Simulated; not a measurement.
# SbPdCd, PBE: a self-consistent calculation at fixed positions

Program: an electronic-structure code (development build), plane waves with its own PAW datasets. The cell is a known structure type with other elements put in, then strained and with its atoms displaced. It was generated, and needn't be a real material.

## Input

Lengths are in Å, energies in eV and positions fractional. Keys for the starting density, mixing and convergence are left out.

```yaml
crystal:
  lattice:
    - [-0.137436, 3.10159, 3.272781]
    - [3.254392, -0.233809, 3.369154]
    - [3.14997, 3.093542, -0.129388]
  atoms:
    - { symbol: Sb, position: [0.976671, 0.018706, 0.961559] }
    - { symbol: Pd, position: [0.196127, 0.324123, 0.222976] }
    - { symbol: Cd, position: [0.495555, 0.529467, 0.472214] }
kpoints:
  mp_grid: { grid: [5, 5, 5], shift: [0.5, 0.0, 0.5] }
magnetization:
  spin_polarized: false
scf:
  occupations: { method: fermi_dirac }
  lower_state_search: "off"
hamiltonian:
  pseudopotentials: { kind: paw }
  xc: pbe
basis:
  ecutwfc: 420
```

## Result

- Free energy: -21712.6117 eV per cell, -7237.5372 eV per atom (its zero depends on the PAW datasets)
- Energy extrapolated to zero smearing: -21712.5889 eV per cell
- Valence electrons: 53
- k-points at the start of the run: 63
- Spin: not polarised

Electrons near each atom are the smooth valence density's integral over a sphere (radii in Å: Sb 1.40, Pd 1.40, Cd 1.40). The spheres may overlap, only waves up to 11 Å⁻¹ are summed, and the values aren't ionic charges.

| Atom | Electrons |
|---|---|
| Sb 1 | 13.01 |
| Pd 2 | 17.30 |
| Cd 3 | 18.72 |

Long-wave Fourier components of the smooth valence density, as its integral over the cell times exp(-iG·r), in electrons:

| h k l | d, Å | Re | Im |
|---|---|---|---|
| 0 1 0 | 3.966 | -11.0 | -10.8 |
| 1 0 0 | 3.815 | -0.45 | -11.7 |
| 0 0 1 | 3.793 | -2.66 | -13.6 |
| 1 1 1 | 3.600 | -5.76 | 15.6 |
| 1 1 0 | 3.379 | 11.3 | -0.37 |
| 0 1 1 | 3.264 | 11.7 | 4.65 |
| 1 0 1 | 3.202 | 11.6 | 0.37 |
| 0 1 -1 | 2.409 | 24.9 | -12.1 |
| 1 -1 0 | 2.377 | 24.1 | 10.9 |
| 1 0 -1 | 2.364 | 27.1 | -0.73 |
| 1 2 1 | 2.332 | 25.9 | -4.49 |
| 2 1 1 | 2.248 | 24.7 | 6.42 |
| 1 1 2 | 2.205 | 24.1 | 6.97 |
| 1 2 0 | 2.069 | 1.30 | 9.10 |

This state isn't known to be the ground state.
